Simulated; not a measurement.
# Ga2HSr, PBEsol: a self-consistent calculation at fixed positions

Program: an electronic-structure code (development build), plane waves with its own PAW datasets. The cell is a crystal's, with a point defect. It was generated, and needn't be a real material.

## Input

Lengths are in Å, energies in eV and positions fractional. Keys for the starting density, mixing and convergence are left out.

```yaml
crystal:
  lattice:
    - [2.230178, 3.858249, -0.000891]
    - [-2.234186, 3.860563, -0.004585]
    - [0.00395, -0.003382, 4.777905]
  atoms:
    - { symbol: Ga, position: [0.349342, 0.270695, 0.468124] }
    - { symbol: Ga, position: [0.692314, 0.637115, 0.541229] }
    - { symbol: H, position: [0.632653, 0.667214, 0.893199] }
    - { symbol: Sr, position: [0.001881, 0.987131, 0.009682] }
kpoints:
  mp_grid: { grid: [5, 5, 4], shift: [0.0, 0.0, 0.5] }
magnetization:
  spin_polarized: false
scf:
  occupations: { method: gaussian, width: 0.083 }
  lower_state_search: "off"
hamiltonian:
  pseudopotentials: { kind: paw }
  xc: pbesol
basis:
  ecutwfc: 420
```

## Result

- Free energy: -10995.5990 eV per cell, -2748.8997 eV per atom (its zero depends on the PAW datasets)
- Energy extrapolated to zero smearing: -10995.5970 eV per cell
- Valence electrons: 37
- k-points at the start of the run: 50
- Spin: not polarised

Electrons near each atom are the smooth valence density's integral over a sphere (radii in Å: Ga 1.40, H 0.66, Sr 1.40). The spheres may overlap, only waves up to 11 Å⁻¹ are summed, and the values aren't ionic charges.

| Atom | Electrons |
|---|---|
| Ga 1 | 12.03 |
| Ga 2 | 12.17 |
| H 3 | 0.64 |
| Sr 4 | 7.99 |

Long-wave Fourier components of the smooth valence density, as the integral over the cell of the density times exp(-iG·r), in electrons:

| h k l | d, Å | Re | Im |
|---|---|---|---|
| 0 0 1 | 4.778 | -13.9 | 0.72 |
| 0 1 0 | 3.866 | -2.52 | -1.24 |
| 1 0 0 | 3.863 | -4.27 | 1.77 |
| 1 1 0 | 3.859 | -6.73 | -2.32 |
| 0 1 -1 | 3.009 | 15.1 | 4.77 |
| 1 0 1 | 3.005 | 8.55 | -0.97 |
| 1 1 -1 | 3.004 | 11.4 | 1.64 |
| 1 0 -1 | 3.003 | 16.5 | -0.35 |
| 0 1 1 | 3.002 | 7.24 | 1.21 |
| 1 1 1 | 3.000 | 18.8 | 1.22 |
| 0 0 2 | 2.389 | 17.6 | -0.61 |
| 1 -1 0 | 2.232 | 17.0 | -6.22 |
| 1 2 0 | 2.230 | 16.5 | 6.84 |
| 2 1 0 | 2.228 | 18.1 | 0.79 |

This state isn't known to be the ground state.
